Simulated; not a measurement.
# Sb2Cd2Br2S4, LDA: a self-consistent calculation at fixed positions

Program: an electronic-structure code (development build), plane waves with its own PAW datasets. The cell is a slab in vacuum. It was generated, and needn't be a real material.

## Input

Lengths are in Å, energies in eV and positions fractional. Keys for the starting density, mixing and convergence are left out.

```yaml
crystal:
  lattice:
    - [9.647634, 0.0, 0.0]
    - [0.114802, -6.760428, 0.0]
    - [0.0, 0.0, 20.46536321]
  atoms:
    - { symbol: Sb, position: [0.305572, 0.516355, 0.46648736] }
    - { symbol: Sb, position: [0.686253, 0.295921, 0.54553314] }
    - { symbol: Cd, position: [0.006168, 0.987354, 0.41637624] }
    - { symbol: Cd, position: [0.49436, 0.987755, 0.4153359] }
    - { symbol: Br, position: [0.929153, 0.659945, 0.48594509] }
    - { symbol: Br, position: [0.08139, 0.15332, 0.53280541] }
    - { symbol: S, position: [0.551451, 0.645689, 0.48031918] }
    - { symbol: S, position: [0.458734, 0.173561, 0.53776128] }
    - { symbol: S, position: [0.259484, 0.66483, 0.5846641] }
    - { symbol: S, position: [0.744676, 0.137068, 0.43068308] }
kpoints:
  mp_grid: { grid: [2, 3, 1], shift: [0.0, 0.5, 0.0] }
magnetization:
  spin_polarized: false
scf:
  occupations: { method: fermi_dirac, width: 0.0226 }
  lower_state_search: "off"
hamiltonian:
  pseudopotentials: { kind: paw }
  xc: lda
efield:
  axis: 3
  dipole_correction: true
basis:
  ecutwfc: 420
```

## Result

- Free energy: -37768.8653 eV per cell, -3776.8865 eV per atom (its zero depends on the PAW datasets)
- Energy extrapolated to zero smearing: -37768.8482 eV per cell
- Valence electrons: 108
- k-points at the start of the run: 4
- Spin: not polarised

Electrons near each atom are the smooth valence density's integral over a sphere (radii in Å: Sb 1.40, Cd 1.40, Br 1.40, S 1.32). The spheres may overlap, only waves up to 11 Å⁻¹ are summed, and the values aren't ionic charges.

| Atom | Electrons |
|---|---|
| Sb 1 | 12.82 |
| Sb 2 | 12.91 |
| Cd 3 | 18.53 |
| Cd 4 | 18.55 |
| Br 5 | 5.93 |
| Br 6 | 5.94 |
| S 7 | 5.08 |
| S 8 | 5.16 |
| S 9 | 4.86 |
| S 10 | 5.10 |

Long-wave Fourier components of the smooth valence density, as the integral over the cell of the density times exp(-iG·r), in electrons:

| h k l | d, Å | Re | Im |
|---|---|---|---|
| 0 0 1 | 20.465 | -98.4 | -16.8 |
| 0 0 2 | 10.233 | 72.9 | 28.2 |
| 1 0 0 | 9.646 | -9.85 | -1.66 |
| 1 0 1 | 8.726 | 8.97 | 0.94 |
| 1 0 -1 | 8.726 | 9.48 | 1.80 |
| 1 0 2 | 7.019 | -6.15 | 0.14 |
| 1 0 -2 | 7.019 | -8.90 | -1.51 |
| 0 0 3 | 6.822 | -39.4 | -30.8 |
| 0 1 0 | 6.760 | 19.5 | -8.07 |
| 0 1 1 | 6.419 | -10.7 | -9.12 |
| 0 1 -1 | 6.419 | -19.2 | 25.0 |
| 0 1 2 | 5.641 | -5.47 | 20.6 |
| 0 1 -2 | 5.641 | 11.3 | -35.4 |
| 1 1 0 | 5.581 | 19.6 | 13.1 |

This state isn't known to be the ground state.
